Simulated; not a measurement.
# Mg2Al4O8Cl12Hf2Fe2, PBE: a self-consistent calculation at fixed positions

Program: an electronic-structure code (development build), plane waves with its own PAW datasets. The cell is a stack of two films. It was generated, and needn't be a real material.

## Input

Lengths are in Å, energies in eV and positions fractional. Keys for the starting density, mixing and convergence are left out.

```yaml
crystal:
  lattice:
    - [6.164078, 0.055694, -0.019788]
    - [3.13027, 5.290325, -0.003234]
    - [-0.057553, 0.022369, 17.836512]
  atoms:
    - { symbol: Mg, position: [0.630856, 0.509646, 0.122001] }
    - { symbol: Mg, position: [0.957612, 0.843965, 0.18376] }
    - { symbol: Al, position: [0.128461, 0.013299, 0.028945] }
    - { symbol: Al, position: [0.297443, 0.177484, 0.152906] }
    - { symbol: Al, position: [0.126422, 0.51228, 0.02708] }
    - { symbol: Al, position: [0.625576, 0.012773, 0.025095] }
    - { symbol: O, position: [0.144422, 0.023883, 0.217921] }
    - { symbol: O, position: [0.630536, 0.505862, 0.222005] }
    - { symbol: O, position: [0.151959, 0.476694, 0.21599] }
    - { symbol: O, position: [0.997848, 0.330723, 0.084122] }
    - { symbol: O, position: [0.968067, 0.840182, 0.086058] }
    - { symbol: O, position: [0.442865, 0.324951, 0.086011] }
    - { symbol: O, position: [0.620275, 0.00728, 0.218639] }
    - { symbol: O, position: [0.451507, 0.864803, 0.086591] }
    - { symbol: Cl, position: [0.215606, 0.049805, 0.722973] }
    - { symbol: Cl, position: [0.561276, 0.411392, 0.720059] }
    - { symbol: Cl, position: [0.839775, 0.762256, 0.722801] }
    - { symbol: Cl, position: [0.562266, 0.04644, 0.894348] }
    - { symbol: Cl, position: [0.852921, 0.403218, 0.894582] }
    - { symbol: Cl, position: [0.207746, 0.748118, 0.891083] }
    - { symbol: Cl, position: [0.547428, 0.096803, 0.531395] }
    - { symbol: Cl, position: [0.179659, 0.739447, 0.533997] }
    - { symbol: Cl, position: [0.899696, 0.37546, 0.534329] }
    - { symbol: Cl, position: [0.178886, 0.101638, 0.35848] }
    - { symbol: Cl, position: [0.907757, 0.7259, 0.360163] }
    - { symbol: Cl, position: [0.539448, 0.379586, 0.36263] }
    - { symbol: Hf, position: [0.538157, 0.735207, 0.806685] }
    - { symbol: Hf, position: [0.203355, 0.406149, 0.447962] }
    - { symbol: Fe, position: [0.874197, 0.0752, 0.808919] }
    - { symbol: Fe, position: [0.878157, 0.068358, 0.445608] }
kpoints:
  mp_grid: { grid: [4, 4, 1], shift: [0.0, 0.5, 0.5] }
magnetization:
  spin_polarized: false
scf:
  occupations: { method: fermi_dirac }
  lower_state_search: "off"
hamiltonian:
  pseudopotentials: { kind: paw }
  xc: pbe
basis:
  ecutwfc: 420
```

## Result

- Free energy: -63911.2086 eV per cell, -2130.3736 eV per atom (its zero depends on the PAW datasets)
- Energy extrapolated to zero smearing: -63910.8367 eV per cell
- Valence electrons: 248
- k-points at the start of the run: 8
- Spin: not polarised

Electrons near each atom are the smooth valence density's integral over a sphere (radii in Å: Mg 1.40, Al 1.40, O 0.95, Cl 1.28, Hf 1.40, Fe 1.40). The spheres may overlap, only waves up to 11 Å⁻¹ are summed, and the values aren't ionic charges.

| Atom | Electrons |
|---|---|
| Mg 1 | 9.92 |
| Mg 2 | 10.29 |
| Al 3 | 2.36 |
| Al 4 | 3.01 |
| Al 5 | 2.42 |
| Al 6 | 2.31 |
| O 7 | 5.45 |
| O 8 | 5.36 |
| O 9 | 5.49 |
| O 10 | 5.76 |
| O 11 | 5.76 |
| O 12 | 5.74 |
| O 13 | 5.48 |
| O 14 | 5.72 |
| Cl 15 | 6.23 |
| Cl 16 | 6.21 |
| Cl 17 | 6.21 |
| Cl 18 | 6.29 |
| Cl 19 | 6.25 |
| Cl 20 | 6.26 |
| Cl 21 | 6.23 |
| Cl 22 | 6.22 |
| Cl 23 | 6.21 |
| Cl 24 | 6.15 |
| Cl 25 | 6.19 |
| Cl 26 | 6.16 |
| Hf 27 | 23.95 |
| Hf 28 | 23.87 |
| Fe 29 | 15.28 |
| Fe 30 | 15.23 |

Long-wave Fourier components of the smooth valence density, as its integral over the cell times exp(-iG·r), in electrons:

| h k l | d, Å | Re | Im |
|---|---|---|---|
| 0 0 1 | 17.836 | 0.80 | -8.67 |
| 0 0 2 | 8.918 | -9.06 | 23.5 |
| 0 0 3 | 5.945 | -75.4 | -56.6 |
| 1 1 0 | 5.361 | 9.99 | 4.47 |
| 1 0 0 | 5.277 | 9.22 | 7.90 |
| 0 1 0 | 5.262 | 6.22 | -0.61 |
| 1 1 -1 | 5.140 | -19.0 | -35.5 |
| 1 1 1 | 5.128 | 34.5 | -16.9 |
| 1 0 -1 | 5.069 | -3.93 | 38.6 |
| 1 0 1 | 5.050 | -38.4 | -2.14 |
| 0 1 1 | 5.050 | -10.6 | 39.1 |
| 0 1 -1 | 5.043 | 27.6 | 13.4 |
| 1 1 -2 | 4.604 | -11.3 | 23.9 |
| 1 1 2 | 4.586 | -12.8 | 27.9 |

This state isn't known to be the ground state.
